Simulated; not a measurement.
# CuRbNa2O2, ωPBEh: a self-consistent calculation at fixed positions

Program: an electronic-structure code (development build), plane waves with its own PAW datasets. The cell is a known structure type with other elements put in, then strained and with its atoms displaced. It was generated, and needn't be a real material.

## Input

Lengths are in Å, energies in eV and positions fractional. Keys for the starting density, mixing and convergence are left out.

```yaml
crystal:
  lattice:
    - [-0.010082, 4.470039, 0.013362]
    - [4.538271, -0.010082, 0.00779]
    - [2.25429, 2.213162, -5.606322]
  atoms:
    - { symbol: Cu, position: [0.991718, 0.989103, 0.007316], spin: 1.0 }
    - { symbol: Rb, position: [0.573576, 0.584462, 0.835346] }
    - { symbol: Na, position: [0.278295, 0.757197, 0.464017] }
    - { symbol: Na, position: [0.778784, 0.272347, 0.468718] }
    - { symbol: O, position: [0.836616, 0.831399, 0.323093] }
    - { symbol: O, position: [0.159035, 0.175477, 0.682305] }
kpoints:
  mp_grid: { grid: [3, 3, 2], shift: [0, 0, 0] }
magnetization:
  spin_polarized: true
scf:
  occupations: { method: fermi_dirac, width: 0.1261 }
hamiltonian:
  pseudopotentials: { kind: paw }
  xc: wpbeh
basis:
  ecutwfc: 420
```

## Result

The hybrid ran on the mesh above. Its free energy and density were then corrected to a 4×4×3 mesh, by adding the change that a PBE run showed between the two meshes.

- Free energy: -14004.1399 eV per cell, -2334.0233 eV per atom (its zero depends on the PAW datasets)
- Valence electrons: 58
- k-points at the start of the run: 10
- Spin: collinear, with every site's spin moment under 0.01 μB

Electrons near each atom are the smooth valence density's integral over a sphere (radii in Å: Cu 1.40, Rb 1.40, Na 1.40, O 0.95). The spheres may overlap, only waves up to 11 Å⁻¹ are summed, and the values aren't ionic charges.

| Atom | Electrons |
|---|---|
| Cu 1 | 19.26 |
| Rb 2 | 7.46 |
| Na 3 | 8.34 |
| Na 4 | 8.32 |
| O 5 | 5.67 |
| O 6 | 5.61 |

Long-wave Fourier components of the smooth valence density, as the integral over the cell of the density times exp(-iG·r), in electrons:

| h k l | d, Å | Re | Im |
|---|---|---|---|
| 0 0 1 | 5.617 | 0.30 | 1.87 |
| 0 1 0 | 4.213 | 15.8 | 4.03 |
| 0 1 1 | 4.203 | 18.8 | -2.58 |
| 1 0 0 | 4.162 | 17.0 | 3.51 |
| 1 0 1 | 4.145 | 17.2 | -3.05 |
| 1 -1 0 | 3.192 | 15.3 | 1.57 |
| 1 1 1 | 3.178 | 15.2 | 1.89 |
| 0 1 -1 | 2.893 | 5.64 | 5.55 |
| 0 1 2 | 2.883 | 4.42 | -4.13 |
| 1 0 -1 | 2.879 | 5.19 | 5.01 |
| 1 0 2 | 2.862 | 5.94 | -4.22 |
| 0 0 2 | 2.808 | 18.7 | 7.62 |
| 1 -1 -1 | 2.777 | 25.3 | -6.64 |
| 1 1 0 | 2.774 | 24.0 | -4.90 |

This state isn't known to be the ground state.
